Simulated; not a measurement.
# Sr2S2Au2F2, PBE: a self-consistent calculation at fixed positions

Program: an electronic-structure code (development build), plane waves with its own PAW datasets. The cell is a known structure type with other elements put in, at an estimated volume. It was generated, and needn't be a real material.

## Input

Lengths are in Å, energies in eV and positions fractional. Keys for the starting density, mixing and convergence are left out.

```yaml
crystal:
  lattice:
    - [4.115782, 0.0, 0.0]
    - [0.0, 4.115782, 0.0]
    - [0.0, 0.0, 9.008736]
  atoms:
    - { symbol: Sr, position: [0.25, 0.25, 0.1677] }
    - { symbol: Sr, position: [0.75, 0.75, 0.8323] }
    - { symbol: S, position: [0.25, 0.25, 0.6648] }
    - { symbol: S, position: [0.75, 0.75, 0.3352] }
    - { symbol: Au, position: [0.25, 0.75, 0.0] }
    - { symbol: Au, position: [0.75, 0.25, 0.0] }
    - { symbol: F, position: [0.25, 0.75, 0.5] }
    - { symbol: F, position: [0.75, 0.25, 0.5] }
kpoints:
  mp_grid: { grid: [5, 5, 2], shift: [0.5, 0.5, 0.5] }
magnetization:
  spin_polarized: false
scf:
  occupations: { method: fermi_dirac, width: 0.0286 }
  lower_state_search: "off"
hamiltonian:
  pseudopotentials: { kind: paw }
  xc: pbe
basis:
  ecutwfc: 420
```

## Result

- Free energy: -36799.6117 eV per cell, -4599.9515 eV per atom (its zero depends on the PAW datasets)
- Energy extrapolated to zero smearing: -36799.5872 eV per cell
- Valence electrons: 84
- k-points at the start of the run: 6
- Spin: not polarised

Electrons near each atom are the smooth valence density's integral over a sphere (radii in Å: Sr 1.40, S 1.32, Au 1.40, F 0.96). The spheres may overlap, only waves up to 11 Å⁻¹ are summed, and the values aren't ionic charges.

| Atom | Electrons |
|---|---|
| Sr 1 | 8.54 |
| Sr 2 | 8.54 |
| S 3 | 4.86 |
| S 4 | 4.86 |
| Au 5 | 18.25 |
| Au 6 | 18.25 |
| F 7 | 6.50 |
| F 8 | 6.50 |

Long-wave Fourier components of the smooth valence density, as its integral over the cell times exp(-iG·r), in electrons:

| h k l | d, Å | Re | Im |
|---|---|---|---|
| 0 0 1 | 9.009 | 25.3 | 0.00 |
| 0 0 2 | 4.504 | 32.1 | 0.00 |
| 0 1 1 | 3.744 | -4.09 | 0.00 |
| 0 1 -1 | 3.744 | 4.09 | 0.00 |
| 1 0 1 | 3.744 | -4.09 | 0.00 |
| 1 0 -1 | 3.744 | 4.09 | 0.00 |
| 0 1 2 | 3.038 | -12.6 | 0.00 |
| 0 1 -2 | 3.038 | 12.6 | 0.00 |
| 1 0 2 | 3.038 | -12.6 | 0.00 |
| 1 0 -2 | 3.038 | 12.6 | 0.00 |
| 0 0 3 | 3.003 | 8.33 | 0.00 |
| 1 1 0 | 2.910 | 19.9 | 0.00 |
| 1 -1 0 | 2.910 | -19.9 | 0.00 |
| 1 1 1 | 2.769 | 9.29 | 0.00 |

This state isn't known to be the ground state.
